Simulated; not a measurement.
# Cd2Ba2F12, a composed functional: a self-consistent calculation at fixed positions

Program: an electronic-structure code (development build), plane waves with its own PAW datasets. The cell is a known structure type with other elements put in, at an estimated volume. It was generated, and needn't be a real material.

## Input

Lengths are in Å, energies in eV and positions fractional. Keys for the starting density, mixing and convergence are left out.

```yaml
crystal:
  lattice:
    - [5.417643, 0.0, 0.0]
    - [0.0, 5.417643, 0.0]
    - [0.0, 0.0, 8.035566]
  atoms:
    - { symbol: Cd, position: [0.0, 0.0, 0.5] }
    - { symbol: Cd, position: [0.0, 0.0, 0.0] }
    - { symbol: Ba, position: [0.5, 0.5, 0.75] }
    - { symbol: Ba, position: [0.5, 0.5, 0.25] }
    - { symbol: F, position: [0.2, 0.262, 0.3224] }
    - { symbol: F, position: [0.738, 0.2, 0.8224] }
    - { symbol: F, position: [0.8, 0.738, 0.3224] }
    - { symbol: F, position: [0.262, 0.8, 0.8224] }
    - { symbol: F, position: [0.8, 0.738, 0.6776] }
    - { symbol: F, position: [0.262, 0.8, 0.1776] }
    - { symbol: F, position: [0.2, 0.262, 0.6776] }
    - { symbol: F, position: [0.738, 0.2, 0.1776] }
    - { symbol: F, position: [0.351, 0.693, 0.5] }
    - { symbol: F, position: [0.307, 0.351, 0.0] }
    - { symbol: F, position: [0.649, 0.307, 0.5] }
    - { symbol: F, position: [0.693, 0.649, 0.0] }
kpoints:
  mp_grid: { grid: [4, 4, 3], shift: [0.5, 0.5, 0.0] }
magnetization:
  spin_polarized: false
scf:
  occupations: { method: cold, width: 0.0308 }
  lower_state_search: "off"
hamiltonian:
  pseudopotentials: { kind: paw }
  xc: { exchange: { rpbe: 0.57, b88: 0.43 }, correlation: pbe }
basis:
  ecutwfc: 420
```

## Result

- Free energy: -38182.1337 eV per cell, -2386.3834 eV per atom (its zero depends on the PAW datasets)
- Energy extrapolated to zero smearing: -38182.1340 eV per cell
- Valence electrons: 144
- k-points at the start of the run: 8
- Spin: not polarised

Electrons near each atom are the smooth valence density's integral over a sphere (radii in Å: Cd 1.40, Ba 1.40, F 0.96). The spheres may overlap, only waves up to 11 Å⁻¹ are summed, and the values aren't ionic charges.

| Atom | Electrons |
|---|---|
| Cd 1 | 18.36 |
| Cd 2 | 18.36 |
| Ba 3 | 7.75 |
| Ba 4 | 7.75 |
| F 5 | 6.66 |
| F 6 | 6.66 |
| F 7 | 6.66 |
| F 8 | 6.66 |
| F 9 | 6.66 |
| F 10 | 6.66 |
| F 11 | 6.66 |
| F 12 | 6.66 |
| F 13 | 6.64 |
| F 14 | 6.64 |
| F 15 | 6.64 |
| F 16 | 6.64 |

Long-wave Fourier components of the smooth valence density, as its integral over the cell times exp(-iG·r), in electrons:

| h k l | d, Å | Re | Im |
|---|---|---|---|
| 0 1 0 | 5.418 | 14.3 | 0.00 |
| 1 0 0 | 5.418 | 14.3 | 0.00 |
| 0 1 1 | 4.492 | 1.21 | 0.00 |
| 0 1 -1 | 4.492 | 1.21 | 0.00 |
| 1 0 1 | 4.492 | -1.21 | 0.00 |
| 1 0 -1 | 4.492 | -1.21 | 0.00 |
| 0 0 2 | 4.018 | 15.1 | 0.00 |
| 1 1 0 | 3.831 | 44.2 | 0.00 |
| 1 -1 0 | 3.831 | 44.2 | 0.00 |
| 1 1 1 | 3.458 | 1.83 | 0.00 |
| 1 1 -1 | 3.458 | 1.83 | 0.00 |
| 1 -1 1 | 3.458 | -1.83 | 0.00 |
| 1 -1 -1 | 3.458 | -1.83 | 0.00 |
| 0 1 2 | 3.227 | 21.8 | 0.00 |

This state isn't known to be the ground state.
